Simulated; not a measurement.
# B8Ag4Cl4, PBE: a self-consistent calculation at fixed positions

Program: an electronic-structure code (development build), plane waves with its own PAW datasets. The cell is a known structure type with other elements put in, at an estimated volume. It was generated, and needn't be a real material.

## Input

Lengths are in Å, energies in eV and positions fractional. Keys for the starting density, mixing and convergence are left out.

```yaml
crystal:
  lattice:
    - [6.785063, 0.0, 0.0]
    - [0.0, 4.079966, 0.0]
    - [-2.134471, 0.0, 8.944477]
  atoms:
    - { symbol: B, position: [0.9371, 0.2795, 0.3587] }
    - { symbol: B, position: [0.5629, 0.7795, 0.1413] }
    - { symbol: B, position: [0.0629, 0.7205, 0.6413] }
    - { symbol: B, position: [0.4371, 0.2205, 0.8587] }
    - { symbol: Ag, position: [0.0794, 0.6403, 0.2489] }
    - { symbol: Ag, position: [0.4206, 0.1403, 0.2511] }
    - { symbol: Ag, position: [0.9206, 0.3597, 0.7511] }
    - { symbol: Ag, position: [0.5794, 0.8597, 0.7489] }
    - { symbol: B, position: [0.6328, 0.498, 0.3652] }
    - { symbol: B, position: [0.8672, 0.998, 0.1348] }
    - { symbol: B, position: [0.3672, 0.502, 0.6348] }
    - { symbol: B, position: [0.1328, 0.002, 0.8652] }
    - { symbol: Cl, position: [0.2111, 0.3912, 0.1185] }
    - { symbol: Cl, position: [0.2889, 0.8912, 0.3815] }
    - { symbol: Cl, position: [0.7889, 0.6088, 0.8815] }
    - { symbol: Cl, position: [0.7111, 0.1088, 0.6185] }
kpoints:
  mp_grid: { grid: [3, 5, 2], shift: [0.5, 0.0, 0.0] }
magnetization:
  spin_polarized: false
scf:
  occupations: { method: cold, width: 0.0793 }
  lower_state_search: "off"
hamiltonian:
  pseudopotentials: { kind: paw }
  xc: pbe
basis:
  ecutwfc: 420
```

## Result

- Free energy: -35882.5620 eV per cell, -2242.6601 eV per atom (its zero depends on the PAW datasets)
- Energy extrapolated to zero smearing: -35882.5631 eV per cell
- Valence electrons: 128
- k-points at the start of the run: 12
- Spin: not polarised

Electrons near each atom are the smooth valence density's integral over a sphere (radii in Å: B 1.15, Ag 1.40, Cl 1.28). The spheres may overlap, only waves up to 11 Å⁻¹ are summed, and the values aren't ionic charges.

| Atom | Electrons |
|---|---|
| B 1 | 2.23 |
| B 2 | 2.23 |
| B 3 | 2.23 |
| B 4 | 2.23 |
| Ag 5 | 19.38 |
| Ag 6 | 19.38 |
| Ag 7 | 19.38 |
| Ag 8 | 19.38 |
| B 9 | 2.23 |
| B 10 | 2.23 |
| B 11 | 2.23 |
| B 12 | 2.23 |
| Cl 13 | 7.25 |
| Cl 14 | 7.25 |
| Cl 15 | 7.25 |
| Cl 16 | 7.25 |

Long-wave Fourier components of the smooth valence density, as its integral over the cell times exp(-iG·r), in electrons:

| h k l | d, Å | Re | Im |
|---|---|---|---|
| 1 0 -1 | 6.020 | 42.6 | 0.00 |
| 1 0 1 | 4.804 | -33.9 | 0.00 |
| 0 0 2 | 4.472 | -62.8 | 0.00 |
| 0 1 1 | 3.712 | -5.13 | 0.00 |
| 0 1 -1 | 3.712 | -5.13 | 0.00 |
| 1 1 0 | 3.470 | -30.9 | 0.00 |
| 1 -1 0 | 3.470 | -30.9 | 0.00 |
| 1 1 -1 | 3.377 | -39.5 | 0.00 |
| 1 -1 -1 | 3.377 | 39.5 | 0.00 |
| 2 0 0 | 3.300 | 18.5 | 0.00 |
| 1 1 1 | 3.110 | 21.9 | 0.00 |
| 1 -1 1 | 3.110 | -21.9 | 0.00 |
| 0 1 2 | 3.014 | -3.53 | 0.00 |
| 0 1 -2 | 3.014 | 3.53 | 0.00 |

This state isn't known to be the ground state.
